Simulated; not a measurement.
# Si2Se2Zr2, a composed functional: a self-consistent calculation at fixed positions

Program: an electronic-structure code (development build), plane waves with its own PAW datasets. The cell matches entry 9008350 of the Crystallography Open Database, at 1.001 times its volume per atom.

## Input

Lengths are in Å, energies in eV and positions fractional. Keys for the starting density, mixing and convergence are left out.

```yaml
crystal:
  lattice:
    - [3.625153, 0.0, 0.0]
    - [0.0, 3.625153, 0.0]
    - [0.0, 0.0, 8.36266]
  atoms:
    - { symbol: Si, position: [0.0, 0.0, 0.0] }
    - { symbol: Si, position: [0.5, 0.5, 0.0] }
    - { symbol: Se, position: [0.5, 0.0, 0.6219] }
    - { symbol: Se, position: [0.0, 0.5, 0.3781] }
    - { symbol: Zr, position: [0.5, 0.0, 0.2574] }
    - { symbol: Zr, position: [0.0, 0.5, 0.7426] }
kpoints:
  mp_grid: { grid: [5, 5, 2], shift: [0.0, 0.0, 0.5] }
magnetization:
  spin_polarized: false
scf:
  occupations: { method: methfessel_paxton, width: 0.1309 }
  lower_state_search: "off"
hamiltonian:
  pseudopotentials: { kind: paw }
  xc: { exchange: r2scan, correlation: pbesol }
basis:
  ecutwfc: 500
```

## Result

- Free energy: -20662.1589 eV per cell, -3443.6932 eV per atom (its zero depends on the PAW datasets)
- Energy extrapolated to zero smearing: -20662.1564 eV per cell
- Valence electrons: 64
- k-points at the start of the run: 6
- Spin: not polarised

Electrons near each atom are the smooth valence density's integral over a sphere (radii in Å: Si 1.40, Se 1.40, Zr 1.40). The spheres may overlap, only waves up to 11 Å⁻¹ are summed, and the values aren't ionic charges.

| Atom | Electrons |
|---|---|
| Si 1 | 3.57 |
| Si 2 | 3.57 |
| Se 3 | 15.30 |
| Se 4 | 15.30 |
| Zr 5 | 10.03 |
| Zr 6 | 10.03 |

Long-wave Fourier components of the smooth valence density, as its integral over the cell times exp(-iG·r), in electrons:

| h k l | d, Å | Re | Im |
|---|---|---|---|
| 0 0 1 | 8.363 | -15.9 | 0.00 |
| 0 0 2 | 4.181 | -10.7 | 0.00 |
| 0 1 1 | 3.326 | 0.00 | 2.97 |
| 0 1 -1 | 3.326 | 0.00 | -2.97 |
| 1 0 1 | 3.326 | 0.00 | -2.97 |
| 1 0 -1 | 3.326 | 0.00 | 2.97 |
| 0 0 3 | 2.788 | 16.7 | 0.00 |
| 0 1 2 | 2.739 | 0.00 | -19.7 |
| 0 1 -2 | 2.739 | 0.00 | 19.7 |
| 1 0 2 | 2.739 | 0.00 | 19.7 |
| 1 0 -2 | 2.739 | 0.00 | -19.7 |
| 1 1 0 | 2.563 | -27.9 | 0.00 |
| 1 -1 0 | 2.563 | -27.9 | 0.00 |
| 1 1 1 | 2.451 | 15.0 | 0.00 |

This state isn't known to be the ground state.
